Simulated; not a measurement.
# Be4, a composed functional: a self-consistent calculation at fixed positions

Program: an electronic-structure code (development build), plane waves with its own PAW datasets. The cell is strained, with displaced atoms. It was generated, and needn't be a real material.

## Input

Lengths are in Å, energies in eV and positions fractional. Keys for the starting density, mixing and convergence are left out.

```yaml
crystal:
  lattice:
    - [3.362492, 1.946515, -0.003391]
    - [-1.122737, 1.949816, 0.025176]
    - [1.097495, 1.980799, 3.564536]
  atoms:
    - { symbol: Be, position: [0.070867, 0.37591, 0.242258] }
    - { symbol: Be, position: [0.536203, 0.925742, 0.238938] }
    - { symbol: Be, position: [0.477444, 0.094512, 0.723004] }
    - { symbol: Be, position: [0.967086, 0.622727, 0.713993] }
kpoints:
  mp_grid: { grid: [5, 8, 5], shift: [0.0, 0.5, 0.5] }
magnetization:
  spin_polarized: false
scf:
  occupations: { method: fermi_dirac }
  lower_state_search: "off"
hamiltonian:
  pseudopotentials: { kind: paw }
  xc: { exchange: r2scan, correlation: pbe }
basis:
  ecutwfc: 500
```

## Result

- Free energy: -373.3169 eV per cell, -93.3292 eV per atom (its zero depends on the PAW datasets)
- Energy extrapolated to zero smearing: -373.3125 eV per cell
- Valence electrons: 8
- k-points at the start of the run: 100
- Spin: not polarised

Electrons near each atom are the smooth valence density's integral over a sphere (radii in Å: Be 1.31). The spheres may overlap, only waves up to 11 Å⁻¹ are summed, and the values aren't ionic charges.

| Atom | Electrons |
|---|---|
| Be 1 | 2.49 |
| Be 2 | 2.47 |
| Be 3 | 2.45 |
| Be 4 | 2.48 |

Long-wave Fourier components of the smooth valence density, as its integral over the cell times exp(-iG·r), in electrons:

| h k l | d, Å | Re | Im |
|---|---|---|---|
| 0 0 1 | 3.553 | -0.28 | -0.04 |
| 1 0 0 | 3.412 | -0.07 | -0.13 |
| 1 0 1 | 3.406 | -0.32 | 0.02 |
| 0 1 1 | 2.159 | -0.06 | -0.03 |
| 0 1 0 | 2.131 | 0.06 | -0.01 |
| 1 0 -1 | 2.024 | 0.03 | -0.01 |
| 1 0 2 | 2.021 | 0.03 | 0.02 |
| 1 1 1 | 1.949 | -0.10 | 0.00 |
| 1 -1 0 | 1.945 | -0.14 | 0.00 |
| 2 0 1 | 1.943 | -0.14 | 0.01 |
| 0 0 2 | 1.776 | 0.20 | 0.05 |
| 1 1 2 | 1.722 | -0.25 | -0.04 |
| 1 -1 -1 | 1.721 | 0.23 | -0.04 |
| 2 0 0 | 1.706 | -0.23 | 0.04 |

This state isn't known to be the ground state.
